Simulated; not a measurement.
# Sb4Th2, r2SCAN: a self-consistent calculation at fixed positions

Program: an electronic-structure code (development build), plane waves with its own PAW datasets. The cell is strained, with displaced atoms. It was generated, and needn't be a real material.

## Input

Lengths are in Å, energies in eV and positions fractional. Keys for the starting density, mixing and convergence are left out.

```yaml
crystal:
  lattice:
    - [4.297561, 0.023117, 0.001193]
    - [0.023117, 4.336222, 0.005488]
    - [0.002514, 0.011563, 9.010201]
  atoms:
    - { symbol: Sb, position: [0.954973, 0.976873, 0.012712] }
    - { symbol: Sb, position: [0.501228, 0.506391, 0.001653] }
    - { symbol: Th, position: [0.003756, 0.46795, 0.281766] }
    - { symbol: Th, position: [0.525578, 0.021062, 0.736554] }
    - { symbol: Sb, position: [0.017303, 0.512288, 0.642633] }
    - { symbol: Sb, position: [0.472082, 0.027246, 0.358216] }
kpoints:
  mp_grid: { grid: [4, 4, 2], shift: [0.5, 0.0, 0.0] }
magnetization:
  spin_polarized: false
scf:
  occupations: { method: methfessel_paxton, width: 0.0696 }
  lower_state_search: "off"
hamiltonian:
  pseudopotentials: { kind: paw }
  xc: r2scan
basis:
  ecutwfc: 500
```

## Result

- Free energy: -52490.3082 eV per cell, -8748.3847 eV per atom (its zero depends on the PAW datasets)
- Energy extrapolated to zero smearing: -52490.3078 eV per cell
- Valence electrons: 84
- k-points at the start of the run: 16
- Spin: not polarised

Electrons near each atom are the smooth valence density's integral over a sphere (radii in Å: Sb 1.40, Th 1.40). The spheres may overlap, only waves up to 11 Å⁻¹ are summed, and the values aren't ionic charges.

| Atom | Electrons |
|---|---|
| Sb 1 | 13.25 |
| Sb 2 | 13.24 |
| Th 3 | 8.58 |
| Th 4 | 8.54 |
| Sb 5 | 13.32 |
| Sb 6 | 13.37 |

Long-wave Fourier components of the smooth valence density, as its integral over the cell times exp(-iG·r), in electrons:

| h k l | d, Å | Re | Im |
|---|---|---|---|
| 0 0 1 | 9.010 | 7.36 | -1.05 |
| 0 0 2 | 4.505 | 4.65 | -0.49 |
| 0 1 0 | 4.336 | -0.18 | -1.22 |
| 1 0 0 | 4.297 | -0.24 | 0.90 |
| 0 1 1 | 3.911 | -1.80 | -3.14 |
| 0 1 -1 | 3.903 | 2.90 | 8.97 |
| 1 0 1 | 3.880 | -2.55 | 9.44 |
| 1 0 -1 | 3.878 | 0.25 | 0.40 |
| 0 1 2 | 3.128 | 2.34 | 17.7 |
| 0 1 -2 | 3.120 | -3.09 | -11.3 |
| 1 0 2 | 3.110 | 0.74 | -14.2 |
| 1 0 -2 | 3.109 | -1.52 | 19.4 |
| 1 1 0 | 3.069 | -8.28 | 5.44 |
| 1 -1 0 | 3.036 | -7.07 | -0.27 |

This state isn't known to be the ground state.
